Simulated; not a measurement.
# PNa, r2SCAN: a self-consistent calculation at fixed positions

Program: an electronic-structure code (development build), plane waves with its own PAW datasets. The cell is a known structure type with other elements put in, then strained and with its atoms displaced. It was generated, and needn't be a real material.

## Input

Lengths are in Å, energies in eV and positions fractional. Keys for the starting density, mixing and convergence are left out.

```yaml
crystal:
  lattice:
    - [0.05292, 2.776692, 2.690442]
    - [2.723008, 0.04251, 2.700851]
    - [2.774816, 2.83891, -0.009298]
  atoms:
    - { symbol: P, position: [0.953985, 0.003609, 0.997803] }
    - { symbol: Na, position: [0.506245, 0.483321, 0.546238] }
kpoints:
  mp_grid: { grid: [6, 6, 6], shift: [0.5, 0.0, 0.0] }
magnetization:
  spin_polarized: false
scf:
  occupations: { method: fermi_dirac, width: 0.0205 }
  lower_state_search: "off"
hamiltonian:
  pseudopotentials: { kind: paw }
  xc: r2scan
basis:
  ecutwfc: 500
```

## Result

- Free energy: -2246.3312 eV per cell, -1123.1656 eV per atom (its zero depends on the PAW datasets)
- Energy extrapolated to zero smearing: -2246.3298 eV per cell
- Valence electrons: 14
- k-points at the start of the run: 108
- Spin: not polarised

Electrons near each atom are the smooth valence density's integral over a sphere (radii in Å: P 1.39, Na 1.40). The spheres may overlap, only waves up to 11 Å⁻¹ are summed, and the values aren't ionic charges.

| Atom | Electrons |
|---|---|
| P 1 | 4.07 |
| Na 2 | 8.54 |

Long-wave Fourier components of the smooth valence density, as the integral over the cell of the density times exp(-iG·r), in electrons:

| h k l | d, Å | Re | Im |
|---|---|---|---|
| 0 0 1 | 3.205 | -4.59 | 1.99 |
| 1 1 1 | 3.191 | -4.78 | 2.07 |
| 0 1 0 | 3.127 | -4.86 | -0.75 |
| 1 0 0 | 3.111 | -4.97 | 0.80 |
| 1 0 1 | 2.785 | 7.42 | -1.65 |
| 0 1 1 | 2.721 | 7.56 | -1.18 |
| 1 1 0 | 2.700 | 7.55 | 0.76 |
| 1 1 2 | 1.984 | 4.85 | -2.53 |
| 0 1 -1 | 1.946 | 5.03 | 2.00 |
| 2 1 1 | 1.932 | 5.20 | -1.23 |
| 1 2 1 | 1.917 | 5.32 | -0.56 |
| 1 0 -1 | 1.916 | 5.19 | 1.34 |
| 1 -1 0 | 1.910 | 5.30 | -0.67 |
| 1 0 2 | 1.692 | -3.81 | 2.67 |

This state isn't known to be the ground state.
